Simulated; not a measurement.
# ZrCr, a composed functional: a self-consistent calculation at fixed positions

Program: an electronic-structure code (development build), plane waves with its own PAW datasets. The system is an isolated atom, molecule or cluster in a periodic box.

## Input

Lengths are in Å, energies in eV and positions fractional. Keys for the starting density, mixing and convergence are left out.

```yaml
crystal:
  lattice:
    - [8.778449, 0.0, 0.0]
    - [0.0, 10.370915, 0.0]
    - [0.0, 0.0, 12.617371]
  atoms:
    - { symbol: Zr, position: [0.545332993, 0.600888106, 0.673333822], spin: 2.0 }
    - { symbol: Cr, position: [0.454667007, 0.399111894, 0.326666178], spin: 6.0 }
kpoints:
  mp_grid: { grid: [1, 1, 1], shift: [0.0, 0.0, 0.0] }
magnetization:
  spin_polarized: true
scf:
  occupations: { method: fermi_dirac }
hamiltonian:
  pseudopotentials: { kind: paw }
  xc: { exchange: { slater: 0.32, b88: 0.68 }, correlation: lda }
basis:
  ecutwfc: 420
```

## Result

- Free energy: -7562.3713 eV per cell, -3781.1857 eV per atom (its zero depends on the PAW datasets)
- Energy extrapolated to zero smearing: -7562.2780 eV per cell
- Valence electrons: 26
- k-points at the start of the run: 1
- Spin: collinear
- Total spin moment of the cell: about 8.1 μB

Electrons near each atom are the smooth valence density's integral over a sphere (radii in Å: Zr 1.40, Cr 1.40). The spheres may overlap, only waves up to 11 Å⁻¹ are summed, and the values aren't ionic charges. The spin moments are the program's own, from other spheres that don't overlap.

| Atom | Electrons | Spin moment, μB |
|---|---|---|
| Zr 1 | 9.76 | 2.12 |
| Cr 2 | 12.74 | 5.54 |

Long-wave Fourier components of the smooth valence density, as its integral over the cell times exp(-iG·r), in electrons:

| h k l | d, Å | Re | Im |
|---|---|---|---|
| 0 0 1 | 12.617 | -11.6 | -1.96 |
| 0 1 0 | 10.371 | -19.7 | -1.37 |
| 1 0 0 | 8.778 | -23.0 | -0.69 |
| 0 1 1 | 8.012 | -3.51 | 2.49 |
| 0 1 -1 | 8.012 | 21.2 | -1.10 |
| 1 0 1 | 7.206 | 4.55 | 2.56 |
| 1 0 -1 | 7.206 | 16.0 | -1.89 |
| 1 1 0 | 6.700 | 13.8 | 2.15 |
| 1 -1 0 | 6.700 | 21.3 | -0.92 |
| 0 0 2 | 6.309 | -12.7 | 2.26 |
| 1 1 1 | 5.918 | 9.21 | -2.57 |
| 1 1 -1 | 5.918 | -21.6 | 0.48 |
| 1 -1 1 | 5.918 | -16.2 | -1.92 |
| 1 -1 -1 | 5.918 | -2.93 | 2.81 |

This state isn't known to be the ground state.
